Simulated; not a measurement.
# Cd4P6Br2, PBE: a self-consistent calculation at fixed positions

Program: an electronic-structure code (development build), plane waves with its own PAW datasets. The cell is strained, with displaced atoms. It was generated, and needn't be a real material.

## Input

Lengths are in Å, energies in eV and positions fractional. Keys for the starting density, mixing and convergence are left out.

```yaml
crystal:
  lattice:
    - [4.052546, 4.516797, -0.01426]
    - [4.154013, -4.606977, 0.040267]
    - [1.344841, 0.029434, -7.552153]
  atoms:
    - { symbol: Cd, position: [0.168664, 0.848699, 0.067971] }
    - { symbol: Cd, position: [0.853248, 0.117672, 0.496358] }
    - { symbol: Cd, position: [0.658681, 0.37487, 0.91157] }
    - { symbol: Cd, position: [0.355725, 0.662387, 0.386856] }
    - { symbol: P, position: [0.168315, 0.128848, 0.643273] }
    - { symbol: P, position: [0.058726, 0.192878, 0.209115] }
    - { symbol: P, position: [0.025554, 0.474061, 0.996387] }
    - { symbol: P, position: [0.46773, 0.038931, 0.485136] }
    - { symbol: P, position: [0.411778, 0.339966, 0.220576] }
    - { symbol: P, position: [0.355617, 0.440167, 0.722827] }
    - { symbol: Br, position: [0.565349, 0.864566, 0.980292] }
    - { symbol: Br, position: [0.909546, 0.623994, 0.454938] }
kpoints:
  mp_grid: { grid: [3, 3, 3], shift: [0.5, 0.0, 0.0] }
magnetization:
  spin_polarized: false
scf:
  occupations: { method: fermi_dirac }
  lower_state_search: "off"
hamiltonian:
  pseudopotentials: { kind: paw }
  xc: pbe
basis:
  ecutwfc: 420
```

## Result

- Free energy: -43118.7032 eV per cell, -3593.2253 eV per atom (its zero depends on the PAW datasets)
- Energy extrapolated to zero smearing: -43118.6976 eV per cell
- Valence electrons: 124
- k-points at the start of the run: 14
- Spin: not polarised

Electrons near each atom are the smooth valence density's integral over a sphere (radii in Å: Cd 1.40, P 1.39, Br 1.40). The spheres may overlap, only waves up to 11 Å⁻¹ are summed, and the values aren't ionic charges.

| Atom | Electrons |
|---|---|
| Cd 1 | 18.82 |
| Cd 2 | 19.04 |
| Cd 3 | 18.81 |
| Cd 4 | 18.79 |
| P 5 | 4.67 |
| P 6 | 4.70 |
| P 7 | 4.45 |
| P 8 | 4.56 |
| P 9 | 4.46 |
| P 10 | 4.31 |
| Br 11 | 6.14 |
| Br 12 | 6.07 |

Long-wave Fourier components of the smooth valence density, as its integral over the cell times exp(-iG·r), in electrons:

| h k l | d, Å | Re | Im |
|---|---|---|---|
| 0 0 1 | 7.556 | -1.24 | -12.4 |
| 0 1 0 | 6.122 | -0.42 | 0.61 |
| 1 0 0 | 5.979 | -1.75 | -6.39 |
| 0 1 1 | 5.071 | 11.1 | -0.63 |
| 1 0 1 | 5.031 | -24.6 | -7.60 |
| 1 -1 0 | 4.561 | -15.3 | 2.12 |
| 0 1 -1 | 4.495 | -25.8 | 7.97 |
| 1 0 -1 | 4.408 | 14.0 | 0.30 |
| 1 1 0 | 4.041 | 48.4 | -4.78 |
| 1 -1 1 | 3.925 | 5.43 | -36.9 |
| 1 -1 -1 | 3.885 | -15.1 | -46.8 |
| 1 1 1 | 3.850 | 0.48 | -15.2 |
| 0 0 2 | 3.778 | 39.0 | 16.2 |
| 1 0 2 | 3.409 | -5.23 | -8.29 |

This state isn't known to be the ground state.
